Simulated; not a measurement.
# Rh4Sr2, a composed functional: a self-consistent calculation at fixed positions

Program: an electronic-structure code (development build), plane waves with its own PAW datasets. The cell is strained, with displaced atoms. It was generated, and needn't be a real material.

## Input

Lengths are in Å, energies in eV and positions fractional. Keys for the starting density, mixing and convergence are left out.

```yaml
crystal:
  lattice:
    - [0.051834, 3.870319, 3.88672]
    - [3.887129, 0.010684, 3.927869]
    - [3.880165, 3.904505, 0.017648]
  atoms:
    - { symbol: Rh, position: [0.656906, 0.584519, 0.635097] }
    - { symbol: Rh, position: [0.11224, 0.596578, 0.658276] }
    - { symbol: Rh, position: [0.662082, 0.619944, 0.122127] }
    - { symbol: Rh, position: [0.64053, 0.104321, 0.625966] }
    - { symbol: Sr, position: [0.009339, 0.976233, 0.013491] }
    - { symbol: Sr, position: [0.236819, 0.248049, 0.220344] }
kpoints:
  mp_grid: { grid: [3, 2, 2], shift: [0, 0, 0] }
magnetization:
  spin_polarized: false
scf:
  occupations: { method: fermi_dirac }
hamiltonian:
  pseudopotentials: { kind: paw }
  xc: { preset: r2scan0, exx: 0.22 }
basis:
  ecutwfc: 500
```

## Result

The hybrid ran on the mesh above. Its free energy and density were then corrected to a 4×4×4 mesh, by adding the change that an r2SCAN run showed between the two meshes.

- Free energy: -32766.5061 eV per cell, -5461.0844 eV per atom (its zero depends on the PAW datasets)
- Valence electrons: 88
- k-points at the start of the run: 8
- Spin: not polarised

Electrons near each atom are the smooth valence density's integral over a sphere (radii in Å: Rh 1.40, Sr 1.40). The spheres may overlap, only waves up to 11 Å⁻¹ are summed, and the values aren't ionic charges.

| Atom | Electrons |
|---|---|
| Rh 1 | 16.28 |
| Rh 2 | 16.35 |
| Rh 3 | 16.34 |
| Rh 4 | 16.27 |
| Sr 5 | 8.15 |
| Sr 6 | 8.18 |

Long-wave Fourier components of the smooth valence density, as its integral over the cell times exp(-iG·r), in electrons:

| h k l | d, Å | Re | Im |
|---|---|---|---|
| 1 1 1 | 4.510 | -15.4 | -11.8 |
| 0 1 0 | 4.494 | -15.5 | 10.1 |
| 0 0 1 | 4.483 | -8.37 | 14.9 |
| 1 0 0 | 4.430 | -5.81 | 17.8 |
| 1 1 0 | 3.898 | -5.61 | -0.21 |
| 1 0 1 | 3.882 | -0.14 | -2.38 |
| 0 1 1 | 3.857 | -0.10 | -0.63 |
| 1 2 1 | 2.763 | 7.99 | -1.36 |
| 0 1 -1 | 2.759 | 6.81 | 5.61 |
| 1 1 2 | 2.752 | 7.62 | 2.50 |
| 2 1 1 | 2.742 | 7.17 | -2.70 |
| 1 0 -1 | 2.721 | 8.50 | -2.92 |
| 1 -1 0 | 2.720 | 6.77 | -4.27 |
| 1 2 0 | 2.359 | 15.6 | 15.2 |

This state isn't known to be the ground state.
